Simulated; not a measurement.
# Cu2CaS2, PBE0: a self-consistent calculation at fixed positions

Program: an electronic-structure code (development build), plane waves with its own PAW datasets. The cell matches entry 4001658 of the Crystallography Open Database, at 1.049 times its volume per atom.

## Input

Lengths are in Å, energies in eV and positions fractional. Keys for the starting density, mixing and convergence are left out.

```yaml
crystal:
  lattice:
    - [2.001777, 3.46718, 0.0]
    - [-2.001777, 3.46718, 0.0]
    - [0.0, 0.0, 6.62822]
  atoms:
    - { symbol: Cu, position: [0.3333, 0.3334, 0.37649], spin: 1.0 }
    - { symbol: Cu, position: [0.6667, 0.6666, 0.62351], spin: 1.0 }
    - { symbol: Ca, position: [0.0, 0.0, 0.0], spin: 0.0 }
    - { symbol: S, position: [0.3333, 0.3334, 0.7463], spin: 0.0 }
    - { symbol: S, position: [0.6667, 0.6666, 0.2537], spin: 0.0 }
kpoints:
  mp_grid: { grid: [3, 3, 2], shift: [0, 0, 0] }
magnetization:
  spin_polarized: true
scf:
  occupations: { method: fermi_dirac, width: 0.0138 }
hamiltonian:
  pseudopotentials: { kind: paw }
  xc: pbe0
basis:
  ecutwfc: 420
```

## Result

The hybrid ran on the mesh above. Its free energy and density were then corrected to a 5×5×3 mesh, by adding the change that a PBE run showed between the two meshes.

- Free energy: -16877.4005 eV per cell, -3375.4801 eV per atom (its zero depends on the PAW datasets)
- Valence electrons: 60
- k-points at the start of the run: 8
- Spin: collinear, with every site's spin moment under 0.01 μB

Electrons near each atom are the smooth valence density's integral over a sphere (radii in Å: Cu 1.40, Ca 1.40, S 1.32). The spheres may overlap, only waves up to 11 Å⁻¹ are summed, and the values aren't ionic charges.

| Atom | Electrons |
|---|---|
| Cu 1 | 18.45 |
| Cu 2 | 18.45 |
| Ca 3 | 8.40 |
| S 4 | 5.46 |
| S 5 | 5.46 |

Long-wave Fourier components of the smooth valence density, as its integral over the cell times exp(-iG·r), in electrons:

| h k l | d, Å | Re | Im |
|---|---|---|---|
| 0 0 1 | 6.628 | -17.2 | 0.00 |
| 1 1 0 | 3.467 | -12.5 | 0.00 |
| 1 0 0 | 3.467 | -12.5 | 0.00 |
| 0 1 0 | 3.467 | -12.6 | 0.00 |
| 0 0 2 | 3.314 | 0.39 | 0.00 |
| 1 0 1 | 3.072 | 3.10 | 0.00 |
| 1 0 -1 | 3.072 | 29.4 | 0.00 |
| 1 1 1 | 3.072 | 29.4 | 0.00 |
| 1 1 -1 | 3.072 | 3.10 | 0.00 |
| 0 1 1 | 3.072 | 3.12 | 0.00 |
| 0 1 -1 | 3.072 | 29.4 | 0.00 |
| 1 0 2 | 2.396 | 28.4 | 0.00 |
| 1 0 -2 | 2.396 | -16.6 | 0.00 |
| 1 1 2 | 2.396 | -16.6 | 0.00 |

This state isn't known to be the ground state.
